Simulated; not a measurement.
# Cl4Be2, B3LYP5: a self-consistent calculation at fixed positions

Program: an electronic-structure code (development build), plane waves with its own PAW datasets. The cell is strained, with displaced atoms. It was generated, and needn't be a real material.

## Input

Lengths are in Å, energies in eV and positions fractional. Keys for the starting density, mixing and convergence are left out.

```yaml
crystal:
  lattice:
    - [-0.046044, -0.051205, 5.187435]
    - [5.227978, -0.004849, -0.046555]
    - [2.632512, 4.801971, -2.665031]
  atoms:
    - { symbol: Cl, position: [0.185613, 0.124399, 0.241127] }
    - { symbol: Cl, position: [0.949911, 0.88795, 0.810183] }
    - { symbol: Cl, position: [0.319083, 0.332417, 0.753558] }
    - { symbol: Cl, position: [0.651763, 0.695593, 0.224774] }
    - { symbol: Be, position: [0.252732, 0.984268, 0.039064] }
    - { symbol: Be, position: [0.761064, 0.04029, 0.036657] }
kpoints:
  mp_grid: { grid: [2, 2, 2], shift: [0, 0, 0] }
magnetization:
  spin_polarized: false
scf:
  occupations: { method: fermi_dirac }
hamiltonian:
  pseudopotentials: { kind: paw }
  xc: b3lyp5
basis:
  ecutwfc: 420
```

## Result

The hybrid ran on the mesh above. Its free energy and density were then corrected to a 4×4×4 mesh, by adding the change that a BLYP run showed between the two meshes.

- Free energy: -4526.4495 eV per cell, -754.4082 eV per atom (its zero depends on the PAW datasets)
- Valence electrons: 32
- k-points at the start of the run: 8
- Spin: not polarised

Electrons near each atom are the smooth valence density's integral over a sphere (radii in Å: Cl 1.28, Be 1.31). The spheres may overlap, only waves up to 11 Å⁻¹ are summed, and the values aren't ionic charges.

| Atom | Electrons |
|---|---|
| Cl 1 | 6.37 |
| Cl 2 | 6.37 |
| Cl 3 | 6.30 |
| Cl 4 | 6.36 |
| Be 5 | 3.31 |
| Be 6 | 2.12 |

Long-wave Fourier components of the smooth valence density, as its integral over the cell times exp(-iG·r), in electrons:

| h k l | d, Å | Re | Im |
|---|---|---|---|
| 0 0 1 | 4.778 | 5.41 | -0.67 |
| 1 0 -1 | 4.597 | -1.18 | -2.53 |
| 0 1 0 | 4.590 | 5.40 | 0.01 |
| 0 1 1 | 4.582 | 5.87 | 0.28 |
| 1 0 0 | 4.520 | 1.85 | -3.78 |
| 1 -1 -1 | 3.715 | 1.66 | -0.62 |
| 1 1 0 | 3.649 | -4.14 | -0.48 |
| 1 -1 -2 | 2.951 | -13.2 | -0.06 |
| 1 1 -1 | 2.922 | 11.7 | -2.45 |
| 1 -1 0 | 2.915 | 12.9 | -1.48 |
| 1 1 1 | 2.879 | -10.8 | 3.22 |
| 1 0 -2 | 2.739 | -0.25 | 0.07 |
| 0 1 -1 | 2.723 | -0.10 | 1.69 |
| 0 1 2 | 2.718 | -1.38 | 1.83 |

This state isn't known to be the ground state.
